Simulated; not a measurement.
# ThS, PBE: a self-consistent calculation at fixed positions

Program: an electronic-structure code (development build), plane waves with its own PAW datasets. The cell is a known structure type with other elements put in, then strained and with its atoms displaced. It was generated, and needn't be a real material.

## Input

Lengths are in Å, energies in eV and positions fractional. Keys for the starting density, mixing and convergence are left out.

```yaml
crystal:
  lattice:
    - [0.004355, 3.074043, 3.075134]
    - [3.067294, 0.012732, 3.066757]
    - [3.081393, 3.079765, -0.001367]
  atoms:
    - { symbol: Th, position: [0.492285, 0.509019, 0.493672] }
    - { symbol: S, position: [0.001266, 0.985542, 0.003755] }
kpoints:
  mp_grid: { grid: [5, 5, 5], shift: [0.5, 0.0, 0.5] }
magnetization:
  spin_polarized: false
scf:
  occupations: { method: fermi_dirac }
  lower_state_search: "off"
hamiltonian:
  pseudopotentials: { kind: paw }
  xc: pbe
basis:
  ecutwfc: 420
```

## Result

- Free energy: -14138.8059 eV per cell, -7069.4030 eV per atom (its zero depends on the PAW datasets)
- Energy extrapolated to zero smearing: -14138.7818 eV per cell
- Valence electrons: 18
- k-points at the start of the run: 63
- Spin: not polarised

Electrons near each atom are the smooth valence density's integral over a sphere (radii in Å: Th 1.40, S 1.32). The spheres may overlap, only waves up to 11 Å⁻¹ are summed, and the values aren't ionic charges.

| Atom | Electrons |
|---|---|
| Th 1 | 8.45 |
| S 2 | 5.32 |

Long-wave Fourier components of the smooth valence density, as its integral over the cell times exp(-iG·r), in electrons:

| h k l | d, Å | Re | Im |
|---|---|---|---|
| 0 0 1 | 3.555 | -1.74 | -0.29 |
| 1 1 1 | 3.553 | -1.74 | 0.04 |
| 1 0 0 | 3.546 | -1.72 | -0.28 |
| 0 1 0 | 3.533 | -1.72 | 0.61 |
| 0 1 1 | 3.072 | 6.65 | 0.11 |
| 1 1 0 | 3.072 | 6.65 | 0.19 |
| 1 0 1 | 3.071 | 6.60 | 0.26 |
| 1 1 2 | 2.178 | 2.74 | 0.15 |
| 1 0 -1 | 2.176 | 2.72 | 0.03 |
| 2 1 1 | 2.174 | 2.72 | 0.18 |
| 0 1 -1 | 2.169 | 2.69 | -0.01 |
| 1 2 1 | 2.169 | 2.68 | 0.14 |
| 1 -1 0 | 2.165 | 2.67 | 0.05 |
| 0 1 2 | 1.857 | -0.23 | -0.01 |

This state isn't known to be the ground state.
